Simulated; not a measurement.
# Nb2O8La2, r2SCAN: a self-consistent calculation at fixed positions

Program: an electronic-structure code (development build), plane waves with its own PAW datasets. The cell is strained, with displaced atoms. It was generated, and needn't be a real material.

## Input

Lengths are in Å, energies in eV and positions fractional. Keys for the starting density, mixing and convergence are left out.

```yaml
crystal:
  lattice:
    - [-0.042331, 5.413512, -0.025095]
    - [5.390768, -0.042331, 0.045938]
    - [2.624597, 2.712697, -6.04985]
  atoms:
    - { symbol: Nb, position: [0.998181, 0.999339, 0.00043] }
    - { symbol: Nb, position: [0.747909, 0.2498, 0.498237] }
    - { symbol: O, position: [0.243484, 0.327105, 0.830632] }
    - { symbol: O, position: [0.080627, 0.17734, 0.32875] }
    - { symbol: O, position: [0.922957, 0.838518, 0.82861] }
    - { symbol: O, position: [0.594998, 0.499397, 0.328658] }
    - { symbol: O, position: [0.500833, 0.92332, 0.672722] }
    - { symbol: O, position: [0.68069, 0.079442, 0.162934] }
    - { symbol: O, position: [0.822148, 0.408952, 0.673504] }
    - { symbol: O, position: [0.165135, 0.76069, 0.1628] }
    - { symbol: La, position: [0.49912, 0.489972, 0.007731] }
    - { symbol: La, position: [0.247407, 0.745682, 0.504327] }
kpoints:
  mp_grid: { grid: [4, 4, 3], shift: [0.5, 0.0, 0.0] }
magnetization:
  spin_polarized: false
scf:
  occupations: { method: fermi_dirac }
  lower_state_search: "off"
hamiltonian:
  pseudopotentials: { kind: paw }
  xc: r2scan
basis:
  ecutwfc: 500
```

## Result

- Free energy: -26225.2982 eV per cell, -2185.4415 eV per atom (its zero depends on the PAW datasets)
- Energy extrapolated to zero smearing: -26225.2982 eV per cell
- Valence electrons: 96
- k-points at the start of the run: 24
- Spin: not polarised

Electrons near each atom are the smooth valence density's integral over a sphere (radii in Å: Nb 1.40, O 0.95, La 1.40). The spheres may overlap, only waves up to 11 Å⁻¹ are summed, and the values aren't ionic charges.

| Atom | Electrons |
|---|---|
| Nb 1 | 12.30 |
| Nb 2 | 12.14 |
| O 3 | 5.76 |
| O 4 | 5.75 |
| O 5 | 5.76 |
| O 6 | 5.75 |
| O 7 | 5.75 |
| O 8 | 5.79 |
| O 9 | 5.75 |
| O 10 | 5.75 |
| La 11 | 8.09 |
| La 12 | 8.08 |

Long-wave Fourier components of the smooth valence density, as the integral over the cell of the density times exp(-iG·r), in electrons:

| h k l | d, Å | Re | Im |
|---|---|---|---|
| 0 0 1 | 6.059 | 0.72 | 0.03 |
| 1 0 1 | 4.959 | 5.56 | -4.86 |
| 0 1 0 | 4.955 | 5.07 | -5.65 |
| 1 0 0 | 4.926 | 5.28 | 5.30 |
| 0 1 1 | 4.895 | 5.19 | 5.14 |
| 1 -1 0 | 3.849 | 0.03 | -0.41 |
| 1 1 1 | 3.790 | -0.08 | -0.41 |
| 1 -1 1 | 3.276 | 24.0 | -0.67 |
| 0 1 -1 | 3.259 | 7.80 | 6.59 |
| 1 0 2 | 3.251 | 6.60 | 7.36 |
| 1 0 -1 | 3.224 | 7.02 | -7.06 |
| 1 -1 -1 | 3.223 | 22.8 | 0.66 |
| 1 1 0 | 3.221 | 23.7 | 0.07 |
| 0 1 2 | 3.207 | 7.70 | -7.21 |

This state isn't known to be the ground state.
